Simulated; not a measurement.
# PtO2Fe, a composed functional: a self-consistent calculation at fixed positions

Program: an electronic-structure code (development build), plane waves with its own PAW datasets. The cell is a known structure type with other elements put in, at an estimated volume. It was generated, and needn't be a real material.

## Input

Lengths are in Å, energies in eV and positions fractional. Keys for the starting density, mixing and convergence are left out.

```yaml
crystal:
  lattice:
    - [2.938533, 0.0, 0.0]
    - [-1.469266, 2.544846, 0.0]
    - [-1.469266, 0.848279, 5.991615]
  atoms:
    - { symbol: Pt, position: [0.0, 0.0, 0.0], spin: 0.0 }
    - { symbol: O, position: [0.1112, 0.8888, 0.3336], spin: 0.0 }
    - { symbol: O, position: [0.8888, 0.1112, 0.6664], spin: 0.0 }
    - { symbol: Fe, position: [0.5, 0.5, 0.5], spin: 4.0 }
kpoints:
  mp_grid: { grid: [7, 7, 3], shift: [0, 0, 0] }
magnetization:
  spin_polarized: true
scf:
  occupations: { method: fermi_dirac }
hamiltonian:
  pseudopotentials: { kind: paw }
  xc:
    exchange: pbe
    correlation: pbe
    exx: { coeff: 0.246, omega: 0.203 }
basis:
  ecutwfc: 420
```

## Result

- Free energy: -18137.9440 eV per cell, -4534.4860 eV per atom (its zero depends on the PAW datasets)
- Energy extrapolated to zero smearing: -18137.9335 eV per cell
- Valence electrons: 46
- k-points at the start of the run: 44
- Spin: collinear
- Total spin moment of the cell: about 4.8 μB

Electrons near each atom are the smooth valence density's integral over a sphere (radii in Å: Pt 1.40, O 0.95, Fe 1.40). The spheres may overlap, only waves up to 11 Å⁻¹ are summed, and the values aren't ionic charges. The spin moments are the program's own, from other spheres that don't overlap.

| Atom | Electrons | Spin moment, μB |
|---|---|---|
| Pt 1 | 17.03 | -0.05 |
| O 2 | 5.86 | 0.29 |
| O 3 | 5.86 | 0.29 |
| Fe 4 | 16.21 | 3.97 |

Long-wave Fourier components of the smooth valence density, as its integral over the cell times exp(-iG·r), in electrons:

| h k l | d, Å | Re | Im |
|---|---|---|---|
| 0 0 1 | 5.992 | -4.22 | 0.00 |
| 0 0 2 | 2.996 | 17.7 | 0.00 |
| 0 1 0 | 2.520 | 4.88 | 0.00 |
| 1 -1 -1 | 2.520 | 4.88 | 0.00 |
| 1 0 0 | 2.520 | 4.88 | 0.00 |
| 0 1 1 | 2.449 | 19.7 | 0.00 |
| 1 -1 0 | 2.449 | 19.7 | 0.00 |
| 1 0 -1 | 2.449 | 19.7 | 0.00 |
| 0 1 -1 | 2.214 | 10.1 | 0.00 |
| 1 0 1 | 2.214 | 10.1 | 0.00 |
| 1 -1 -2 | 2.214 | 10.1 | 0.00 |
| 0 1 2 | 2.077 | -7.83 | 0.00 |
| 1 0 -2 | 2.077 | -7.83 | 0.00 |
| 1 -1 1 | 2.077 | -7.82 | 0.00 |

This state isn't known to be the ground state.
